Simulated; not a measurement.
# Cs3Nd, a composed functional: a self-consistent calculation at fixed positions

Program: an electronic-structure code (development build), plane waves with its own PAW datasets. The cell is a known structure type with other elements put in, at an estimated volume. It was generated, and needn't be a real material.

## Input

Lengths are in Å, energies in eV and positions fractional. Keys for the starting density, mixing and convergence are left out.

```yaml
crystal:
  lattice:
    - [5.250757, 0.0, 0.0]
    - [0.0, 5.250757, 0.0]
    - [0.0, 0.0, 5.250757]
  atoms:
    - { symbol: Cs, position: [0.0, 0.5, 0.5] }
    - { symbol: Cs, position: [0.5, 0.0, 0.5] }
    - { symbol: Cs, position: [0.5, 0.5, 0.0] }
    - { symbol: Nd, position: [0.0, 0.0, 0.0] }
kpoints:
  mp_grid: { grid: [4, 4, 4], shift: [0.0, 0.0, 0.0] }
magnetization:
  spin_polarized: false
scf:
  occupations: { method: cold, width: 0.0219 }
  lower_state_search: "off"
hamiltonian:
  pseudopotentials: { kind: paw }
  xc:
    exchange: { pbe: { weight: 1.0, kappa: 0.756, mu: 0.1253 } }
    correlation: pbe
basis:
  ecutwfc: 420
```

## Result

- Free energy: -23949.8854 eV per cell, -5987.4714 eV per atom (its zero depends on the PAW datasets)
- Energy extrapolated to zero smearing: -23949.8849 eV per cell
- Valence electrons: 41
- k-points at the start of the run: 10
- Spin: not polarised

Electrons near each atom are the smooth valence density's integral over a sphere (radii in Å: Cs 1.40, Nd 1.40). The spheres may overlap, only waves up to 11 Å⁻¹ are summed, and the values aren't ionic charges.

| Atom | Electrons |
|---|---|
| Cs 1 | 6.74 |
| Cs 2 | 6.74 |
| Cs 3 | 6.74 |
| Nd 4 | 11.60 |

Long-wave Fourier components of the smooth valence density, as its integral over the cell times exp(-iG·r), in electrons:

| h k l | d, Å | Re | Im |
|---|---|---|---|
| 0 0 1 | 5.251 | 4.61 | 0.00 |
| 0 1 0 | 5.251 | 4.61 | 0.00 |
| 1 0 0 | 5.251 | 4.61 | 0.00 |
| 0 1 1 | 3.713 | 3.95 | 0.00 |
| 0 1 -1 | 3.713 | 3.95 | 0.00 |
| 1 0 1 | 3.713 | 3.95 | 0.00 |
| 1 0 -1 | 3.713 | 3.95 | 0.00 |
| 1 1 0 | 3.713 | 3.95 | 0.00 |
| 1 -1 0 | 3.713 | 3.95 | 0.00 |
| 1 1 1 | 3.031 | 15.4 | 0.00 |
| 1 1 -1 | 3.031 | 15.4 | 0.00 |
| 1 -1 1 | 3.031 | 15.4 | 0.00 |
| 1 -1 -1 | 3.031 | 15.4 | 0.00 |
| 0 0 2 | 2.625 | 11.9 | 0.00 |

This state isn't known to be the ground state.
